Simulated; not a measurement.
# LaAg3, ωPBEh: a self-consistent calculation at fixed positions

Program: an electronic-structure code (development build), plane waves with its own PAW datasets. The cell is a known structure type with other elements put in, then strained and with its atoms displaced. It was generated, and needn't be a real material.

## Input

Lengths are in Å, energies in eV and positions fractional. Keys for the starting density, mixing and convergence are left out.

```yaml
crystal:
  lattice:
    - [4.378836, 0.014068, 0.025035]
    - [0.014068, 4.472075, -0.081693]
    - [0.025035, -0.081693, 4.36661]
  atoms:
    - { symbol: La, position: [0.981132, 0.991909, 0.005136] }
    - { symbol: Ag, position: [0.013522, 0.496157, 0.496926] }
    - { symbol: Ag, position: [0.501069, 0.997642, 0.475795] }
    - { symbol: Ag, position: [0.48206, 0.478109, 0.982779] }
kpoints:
  mp_grid: { grid: [3, 3, 3], shift: [0, 0, 0] }
magnetization:
  spin_polarized: false
scf:
  occupations: { method: gaussian, width: 0.0545 }
hamiltonian:
  pseudopotentials: { kind: paw }
  xc: wpbeh
basis:
  ecutwfc: 420
```

## Result

The hybrid ran on the mesh above. Its free energy and density were then corrected to a 4×4×4 mesh, by adding the change that a PBE run showed between the two meshes.

- Free energy: -29023.3948 eV per cell, -7255.8487 eV per atom (its zero depends on the PAW datasets)
- Valence electrons: 68
- k-points at the start of the run: 14
- Spin: not polarised

Electrons near each atom are the smooth valence density's integral over a sphere (radii in Å: La 1.40, Ag 1.40). The spheres may overlap, only waves up to 11 Å⁻¹ are summed, and the values aren't ionic charges.

| Atom | Electrons |
|---|---|
| La 1 | 8.21 |
| Ag 2 | 18.14 |
| Ag 3 | 18.16 |
| Ag 4 | 18.13 |

Long-wave Fourier components of the smooth valence density, as its integral over the cell times exp(-iG·r), in electrons:

| h k l | d, Å | Re | Im |
|---|---|---|---|
| 0 1 0 | 4.470 | -8.98 | -1.96 |
| 1 0 0 | 4.378 | -9.14 | -2.19 |
| 0 0 1 | 4.364 | -9.03 | -1.19 |
| 0 1 -1 | 3.182 | -8.70 | 1.83 |
| 1 1 0 | 3.138 | -9.26 | 4.64 |
| 1 -1 0 | 3.117 | -8.73 | 1.65 |
| 1 0 1 | 3.109 | -8.58 | 0.24 |
| 1 0 -1 | 3.073 | -8.87 | -0.17 |
| 0 1 1 | 3.066 | -8.17 | -4.64 |
| 1 -1 1 | 2.579 | 36.2 | 1.49 |
| 1 1 -1 | 2.570 | 35.9 | -0.31 |
| 1 1 1 | 2.527 | 34.8 | 5.53 |
| 1 -1 -1 | 2.497 | 34.8 | -4.40 |
| 0 2 0 | 2.235 | 30.5 | 3.57 |

This state isn't known to be the ground state.
